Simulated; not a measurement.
# Pt3Er, r2SCAN: a self-consistent calculation at fixed positions

Program: an electronic-structure code (development build), plane waves with its own PAW datasets. The cell is a known structure type with other elements put in, at an estimated volume. It was generated, and needn't be a real material.

## Input

Lengths are in Å, energies in eV and positions fractional. Keys for the starting density, mixing and convergence are left out.

```yaml
crystal:
  lattice:
    - [4.146906, 0.0, 0.0]
    - [0.0, 4.146906, 0.0]
    - [0.0, 0.0, 4.146906]
  atoms:
    - { symbol: Pt, position: [0.0, 0.5, 0.5] }
    - { symbol: Pt, position: [0.5, 0.0, 0.5] }
    - { symbol: Pt, position: [0.5, 0.5, 0.0] }
    - { symbol: Er, position: [0.0, 0.0, 0.0] }
kpoints:
  mp_grid: { grid: [4, 4, 4], shift: [0.5, 0.5, 0.5] }
magnetization:
  spin_polarized: false
scf:
  occupations: { method: gaussian, width: 0.2289 }
  lower_state_search: standard
hamiltonian:
  pseudopotentials: { kind: paw }
  xc: r2scan
basis:
  ecutwfc: 500
```

## Result

- Free energy: -49710.6664 eV per cell, -12427.6666 eV per atom (its zero depends on the PAW datasets)
- Energy extrapolated to zero smearing: -49710.4492 eV per cell
- Valence electrons: 76
- k-points at the start of the run: 32 (the crystal's symmetry wasn't imposed)
- Spin: not polarised

Electrons near each atom are the smooth valence density's integral over a sphere (radii in Å: Pt 1.40, Er 1.40). The spheres may overlap, only waves up to 11 Å⁻¹ are summed, and the values aren't ionic charges.

| Atom | Electrons |
|---|---|
| Pt 1 | 16.96 |
| Pt 2 | 16.96 |
| Pt 3 | 16.96 |
| Er 4 | 20.10 |

Long-wave Fourier components of the smooth valence density, as its integral over the cell times exp(-iG·r), in electrons:

| h k l | d, Å | Re | Im |
|---|---|---|---|
| 0 0 1 | 4.147 | 3.52 | 0.00 |
| 0 1 0 | 4.147 | 3.52 | 0.00 |
| 1 0 0 | 4.147 | 3.52 | 0.00 |
| 0 1 1 | 2.932 | 3.62 | 0.00 |
| 0 1 -1 | 2.932 | 3.62 | 0.00 |
| 1 0 1 | 2.932 | 3.62 | 0.00 |
| 1 0 -1 | 2.932 | 3.62 | 0.00 |
| 1 1 0 | 2.932 | 3.62 | 0.00 |
| 1 -1 0 | 2.932 | 3.62 | 0.00 |
| 1 1 1 | 2.394 | 37.4 | 0.00 |
| 1 1 -1 | 2.394 | 37.4 | 0.00 |
| 1 -1 1 | 2.394 | 37.4 | 0.00 |
| 1 -1 -1 | 2.394 | 37.4 | 0.00 |
| 0 0 2 | 2.074 | 31.0 | 0.00 |

This state isn't known to be the ground state.
